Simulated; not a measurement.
# Pd5I2Al, PBE with spin-orbit coupling: a self-consistent calculation at fixed positions

Program: an electronic-structure code (development build), plane waves with its own PAW datasets. The cell is strained, with displaced atoms. It was generated, and needn't be a real material.

## Input

Lengths are in Å, energies in eV and positions fractional. Keys for the starting density, mixing and convergence are left out.

```yaml
crystal:
  lattice:
    - [-0.140173, 3.860281, 0.050061]
    - [4.097539, -0.140173, -0.093559]
    - [2.204488, 1.739233, -9.705731]
  atoms:
    - { symbol: Pd, position: [0.989529, 0.007479, 0.994971] }
    - { symbol: I, position: [0.193477, 0.187964, 0.642945] }
    - { symbol: I, position: [0.797874, 0.832808, 0.351484] }
    - { symbol: Pd, position: [0.593185, 0.068295, 0.811066] }
    - { symbol: Pd, position: [0.105117, 0.598192, 0.813921] }
    - { symbol: Pd, position: [0.432566, 0.92747, 0.167642] }
    - { symbol: Pd, position: [0.910922, 0.400246, 0.172704] }
    - { symbol: Al, position: [0.512648, 0.520385, 0.003776] }
kpoints:
  mp_grid: { grid: [5, 5, 2], shift: [0.5, 0.5, 0.5] }
magnetization:
  noncollinear: true
  spin_orbit: true
scf:
  occupations: { method: fermi_dirac }
hamiltonian:
  pseudopotentials: { kind: paw_fr }
  xc: pbe
basis:
  ecutwfc: 420
```

## Result

- Free energy: -50445.7858 eV per cell, -6305.7232 eV per atom (its zero depends on the PAW datasets)
- Energy extrapolated to zero smearing: -50445.7330 eV per cell
- Valence electrons: 127
- k-points at the start of the run: 25
- Spin: spinor wavefunctions, with every site's spin moment under 0.01 μB

Electrons near each atom are the smooth valence density's integral over a sphere (radii in Å: Pd 1.40, I 1.40, Al 1.40). The spheres may overlap, only waves up to 11 Å⁻¹ are summed, and the values aren't ionic charges.

| Atom | Electrons |
|---|---|
| Pd 1 | 17.64 |
| I 2 | 15.28 |
| I 3 | 15.24 |
| Pd 4 | 17.66 |
| Pd 5 | 17.52 |
| Pd 6 | 17.68 |
| Pd 7 | 17.58 |
| Al 8 | 2.43 |

Long-wave Fourier components of the smooth valence density, as its integral over the cell times exp(-iG·r), in electrons:

| h k l | d, Å | Re | Im |
|---|---|---|---|
| 0 0 1 | 9.674 | 30.0 | 1.76 |
| 0 0 2 | 4.837 | -27.8 | -3.44 |
| 0 1 1 | 4.035 | 21.0 | 0.03 |
| 0 1 0 | 3.963 | 25.9 | -0.95 |
| 1 0 0 | 3.795 | 18.7 | 2.01 |
| 1 0 1 | 3.762 | 27.0 | 2.13 |
| 0 1 2 | 3.524 | -14.4 | 0.33 |
| 0 1 -1 | 3.384 | -4.98 | 0.70 |
| 1 0 -1 | 3.341 | -11.7 | 0.48 |
| 1 0 2 | 3.274 | -7.55 | 0.51 |
| 0 0 3 | 3.225 | -14.6 | -5.72 |
| 1 -1 0 | 2.906 | -14.2 | 6.50 |
| 0 1 3 | 2.875 | 24.7 | -1.46 |
| 1 -1 -1 | 2.822 | -20.0 | 2.22 |

This state isn't known to be the ground state.
